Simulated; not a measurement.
# F6NaSbCs2, a composed functional: a self-consistent calculation at fixed positions

Program: an electronic-structure code (development build), plane waves with its own PAW datasets. The cell is a slab in vacuum. It was generated, and needn't be a real material.

## Input

Lengths are in Å, energies in eV and positions fractional. Keys for the starting density, mixing and convergence are left out.

```yaml
crystal:
  lattice:
    - [6.575952, 0.0, 0.0]
    - [3.223559, -5.723412, 0.0]
    - [0.0, 0.0, 21.23769757]
  atoms:
    - { symbol: F, position: [0.443915, 0.451788, 0.55556431] }
    - { symbol: F, position: [0.315689, 0.778201, 0.4010089] }
    - { symbol: F, position: [0.830898, 0.776421, 0.41923231] }
    - { symbol: F, position: [0.957991, 0.516765, 0.55704274] }
    - { symbol: F, position: [0.828982, 0.23494, 0.40023171] }
    - { symbol: F, position: [0.502514, 0.910219, 0.54819722] }
    - { symbol: Na, position: [0.621781, 0.608814, 0.46987651] }
    - { symbol: Sb, position: [0.22482, 0.320699, 0.59976829] }
    - { symbol: Cs, position: [0.28619, 0.320183, 0.4205382] }
    - { symbol: Cs, position: [0.978732, 0.930862, 0.52631497] }
kpoints:
  mp_grid: { grid: [3, 3, 1], shift: [0.0, 0.0, 0.0] }
magnetization:
  spin_polarized: false
scf:
  occupations: { method: fermi_dirac }
  lower_state_search: "off"
hamiltonian:
  pseudopotentials: { kind: paw }
  xc: { exchange: r2scan, correlation: pbesol }
efield:
  axis: 3
  dipole_correction: true
  amplitude: -0.278
basis:
  ecutwfc: 500
```

## Result

- Free energy: -24259.6905 eV per cell, -2425.9691 eV per atom (its zero depends on the PAW datasets)
- Energy extrapolated to zero smearing: -24259.5046 eV per cell
- Valence electrons: 84
- k-points at the start of the run: 5
- Spin: not polarised

Electrons near each atom are the smooth valence density's integral over a sphere (radii in Å: F 0.96, Na 1.40, Sb 1.40, Cs 1.40). The spheres may overlap, only waves up to 11 Å⁻¹ are summed, and the values aren't ionic charges.

| Atom | Electrons |
|---|---|
| F 1 | 6.67 |
| F 2 | 6.59 |
| F 3 | 6.62 |
| F 4 | 6.80 |
| F 5 | 6.56 |
| F 6 | 6.64 |
| Na 7 | 8.23 |
| Sb 8 | 13.11 |
| Cs 9 | 6.67 |
| Cs 10 | 6.68 |

Long-wave Fourier components of the smooth valence density, as its integral over the cell times exp(-iG·r), in electrons:

| h k l | d, Å | Re | Im |
|---|---|---|---|
| 0 0 1 | 21.238 | -74.2 | -0.60 |
| 0 0 2 | 10.619 | 48.6 | 0.30 |
| 0 0 3 | 7.079 | -16.7 | 1.58 |
| 1 0 0 | 5.730 | -1.83 | -6.80 |
| 0 1 0 | 5.723 | -12.6 | -0.01 |
| 1 1 0 | 5.674 | -10.8 | 0.17 |
| 1 0 1 | 5.532 | 10.4 | 4.37 |
| 1 0 -1 | 5.532 | -5.78 | 4.38 |
| 0 1 1 | 5.526 | 17.9 | -5.98 |
| 0 1 -1 | 5.526 | 4.25 | 2.38 |
| 1 1 1 | 5.482 | 5.32 | -10.1 |
| 1 1 -1 | 5.482 | 13.2 | 10.8 |
| 0 0 4 | 5.309 | -11.1 | -5.11 |
| 1 0 2 | 5.043 | -16.7 | 1.72 |

This state isn't known to be the ground state.
